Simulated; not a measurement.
# Te6V2K2, ωPBEh: a self-consistent calculation at fixed positions

Program: an electronic-structure code (development build), plane waves with its own PAW datasets. The cell is a known structure type with other elements put in, at an estimated volume. It was generated, and needn't be a real material.

## Input

Lengths are in Å, energies in eV and positions fractional. Keys for the starting density, mixing and convergence are left out.

```yaml
crystal:
  lattice:
    - [-0.464537, 7.210757, 0.0]
    - [3.375166, 3.605378, 5.309505]
    - [3.375166, 3.605378, -5.309505]
  atoms:
    - { symbol: Te, position: [0.963, 0.239, 0.239] }
    - { symbol: Te, position: [0.037, 0.761, 0.761] }
    - { symbol: Te, position: [0.5, 0.2305, 0.7695] }
    - { symbol: Te, position: [0.5, 0.7695, 0.2305] }
    - { symbol: Te, position: [0.442, 0.278, 0.278] }
    - { symbol: Te, position: [0.558, 0.722, 0.722] }
    - { symbol: V, position: [0.5, 0.5, 0.5] }
    - { symbol: K, position: [0.0, 0.2516, 0.7484] }
    - { symbol: K, position: [0.0, 0.7484, 0.2516] }
    - { symbol: V, position: [0.5, 0.0, 0.0] }
kpoints:
  mp_grid: { grid: [2, 2, 2], shift: [0, 0, 0] }
magnetization:
  spin_polarized: false
scf:
  occupations: { method: fermi_dirac, width: 0.0822 }
hamiltonian:
  pseudopotentials: { kind: paw }
  xc: wpbeh
basis:
  ecutwfc: 420
```

## Result

The hybrid ran on the mesh above. Its free energy and density were then corrected to a 4×3×3 mesh, by adding the change that a PBE run showed between the two meshes.

- Free energy: -50789.2220 eV per cell, -5078.9222 eV per atom (its zero depends on the PAW datasets)
- Valence electrons: 140
- k-points at the start of the run: 6
- Spin: not polarised

Electrons near each atom are the smooth valence density's integral over a sphere (radii in Å: Te 1.40, V 1.40, K 1.40). The spheres may overlap, only waves up to 11 Å⁻¹ are summed, and the values aren't ionic charges.

| Atom | Electrons |
|---|---|
| Te 1 | 14.21 |
| Te 2 | 14.21 |
| Te 3 | 14.21 |
| Te 4 | 14.21 |
| Te 5 | 14.26 |
| Te 6 | 14.26 |
| V 7 | 12.44 |
| K 8 | 7.85 |
| K 9 | 7.85 |
| V 10 | 12.49 |

Long-wave Fourier components of the smooth valence density, as its integral over the cell times exp(-iG·r), in electrons:

| h k l | d, Å | Re | Im |
|---|---|---|---|
| 1 0 1 | 5.965 | -0.44 | 0.00 |
| 1 1 0 | 5.965 | -0.44 | 0.00 |
| 0 0 1 | 5.959 | 0.34 | 0.00 |
| 0 1 0 | 5.959 | 0.34 | 0.00 |
| 0 1 -1 | 5.309 | 34.9 | 0.00 |
| 1 0 0 | 5.267 | -32.9 | 0.00 |
| 1 1 1 | 4.939 | -31.6 | 0.00 |
| 1 1 -1 | 3.739 | -8.41 | 0.00 |
| 1 -1 1 | 3.739 | -8.41 | 0.00 |
| 1 0 2 | 3.616 | -7.69 | 0.00 |
| 1 2 0 | 3.616 | -7.69 | 0.00 |
| 2 1 1 | 3.605 | 13.9 | 0.00 |
| 0 1 1 | 3.600 | 10.1 | 0.00 |
| 1 2 -1 | 3.178 | 9.69 | 0.00 |

This state isn't known to be the ground state.
